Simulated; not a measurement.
# Na2Ge2Au2, LDA: a self-consistent calculation at fixed positions

Program: an electronic-structure code (development build), plane waves with its own PAW datasets. The cell is strained, with displaced atoms. It was generated, and needn't be a real material.

## Input

Lengths are in Å, energies in eV and positions fractional. Keys for the starting density, mixing and convergence are left out.

```yaml
crystal:
  lattice:
    - [-2.274717, 3.757786, 3.820317]
    - [4.542202, -0.041696, 0.035827]
    - [2.206469, 3.69652, -3.801509]
  atoms:
    - { symbol: Na, position: [0.635882, 0.628554, 0.45754] }
    - { symbol: Na, position: [0.21303, 0.744736, 0.803884] }
    - { symbol: Ge, position: [0.681551, 0.303866, 0.996699] }
    - { symbol: Ge, position: [0.032929, 0.433158, 0.35476] }
    - { symbol: Au, position: [0.167375, 0.953431, 0.184767] }
    - { symbol: Au, position: [0.830942, 0.031948, 0.858947] }
kpoints:
  mp_grid: { grid: [4, 5, 4], shift: [0.5, 0.0, 0.0] }
magnetization:
  spin_polarized: false
scf:
  occupations: { method: fermi_dirac }
  lower_state_search: "off"
hamiltonian:
  pseudopotentials: { kind: paw }
  xc: lda
basis:
  ecutwfc: 420
```

## Result

- Free energy: -37093.4282 eV per cell, -6182.2380 eV per atom (its zero depends on the PAW datasets)
- Energy extrapolated to zero smearing: -37093.3946 eV per cell
- Valence electrons: 84
- k-points at the start of the run: 40
- Spin: not polarised

Electrons near each atom are the smooth valence density's integral over a sphere (radii in Å: Na 1.40, Ge 1.40, Au 1.40). The spheres may overlap, only waves up to 11 Å⁻¹ are summed, and the values aren't ionic charges.

| Atom | Electrons |
|---|---|
| Na 1 | 8.27 |
| Na 2 | 8.36 |
| Ge 3 | 13.20 |
| Ge 4 | 13.46 |
| Au 5 | 18.23 |
| Au 6 | 18.10 |

Long-wave Fourier components of the smooth valence density, as its integral over the cell times exp(-iG·r), in electrons:

| h k l | d, Å | Re | Im |
|---|---|---|---|
| 1 0 0 | 5.355 | 19.4 | 6.95 |
| 0 0 1 | 5.327 | 16.4 | -6.30 |
| 0 1 0 | 3.933 | 8.46 | -1.04 |
| 1 -1 0 | 3.910 | -9.31 | -3.28 |
| 1 -1 -1 | 3.879 | 8.55 | -7.33 |
| 0 1 1 | 3.847 | 18.3 | -3.12 |
| 1 0 -1 | 3.828 | 15.6 | 13.3 |
| 1 0 1 | 3.727 | -13.1 | -0.27 |
| 0 1 -1 | 2.751 | 19.9 | -14.9 |
| 1 1 0 | 2.736 | 20.6 | -5.01 |
| 1 -1 1 | 2.723 | -19.2 | -8.95 |
| 2 -1 -1 | 2.721 | 18.6 | -13.3 |
| 2 -1 0 | 2.712 | -19.4 | 14.7 |
| 1 -1 -2 | 2.692 | 24.7 | 4.77 |

This state isn't known to be the ground state.
